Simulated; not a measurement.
# EuC2H, a composed functional: a self-consistent calculation at fixed positions

Program: an electronic-structure code (development build), plane waves with its own PAW datasets. The cell is a crystal's, with a point defect. It was generated, and needn't be a real material.

## Input

Lengths are in Å, energies in eV and positions fractional. Keys for the starting density, mixing and convergence are left out.

```yaml
crystal:
  lattice:
    - [-0.002878, 4.09624, 0.066554]
    - [4.363256, -0.002878, 0.010988]
    - [2.171415, 1.99354, -3.600742]
  atoms:
    - { symbol: Eu, position: [0.982994, 0.00823, 0.987348], spin: 7.0 }
    - { symbol: C, position: [0.381753, 0.413513, 0.19892] }
    - { symbol: C, position: [0.573165, 0.573314, 0.834379] }
    - { symbol: H, position: [0.717578, 0.316877, 0.594568] }
kpoints:
  mp_grid: { grid: [5, 5, 5], shift: [0.0, 0.0, 0.5] }
magnetization:
  spin_polarized: true
scf:
  occupations: { method: fermi_dirac, width: 0.0752 }
hamiltonian:
  pseudopotentials: { kind: paw }
  xc: { exchange: r2scan, correlation: pbe }
basis:
  ecutwfc: 500
```

## Result

- Free energy: -9296.4615 eV per cell, -2324.1154 eV per atom (its zero depends on the PAW datasets)
- Energy extrapolated to zero smearing: -9296.4416 eV per cell
- Valence electrons: 26
- k-points at the start of the run: 63
- Spin: collinear
- Total spin moment of the cell: about 6.1 μB

Electrons near each atom are the smooth valence density's integral over a sphere (radii in Å: Eu 1.40, C 1.06, H 0.66). The spheres may overlap, only waves up to 11 Å⁻¹ are summed, and the values aren't ionic charges. The spin moments are the program's own, from other spheres that don't overlap.

| Atom | Electrons | Spin moment, μB |
|---|---|---|
| Eu 1 | 14.60 | 6.50 |
| C 2 | 3.99 | -0.07 |
| C 3 | 3.98 | -0.06 |
| H 4 | 0.56 | -0.23 |

Long-wave Fourier components of the smooth valence density, as the integral over the cell of the density times exp(-iG·r), in electrons:

| h k l | d, Å | Re | Im |
|---|---|---|---|
| 0 1 0 | 3.750 | 6.09 | -1.54 |
| 0 1 1 | 3.734 | 7.46 | 1.09 |
| 0 0 1 | 3.638 | 12.6 | 1.11 |
| 1 0 0 | 3.616 | 6.38 | 1.30 |
| 1 0 1 | 3.522 | 5.79 | 1.18 |
| 1 -1 0 | 2.988 | 13.7 | 1.66 |
| 1 1 1 | 2.984 | 13.8 | 2.12 |
| 1 1 0 | 2.337 | 9.37 | 0.61 |
| 1 -1 -1 | 2.331 | 8.62 | 1.29 |
| 1 -1 1 | 2.288 | 9.10 | 1.66 |
| 1 1 2 | 2.278 | 8.30 | 1.01 |
| 0 2 1 | 2.182 | 9.78 | -0.73 |
| 0 1 -1 | 2.124 | 6.65 | -0.43 |
| 1 0 -1 | 2.116 | 7.35 | 0.00 |

This state isn't known to be the ground state.
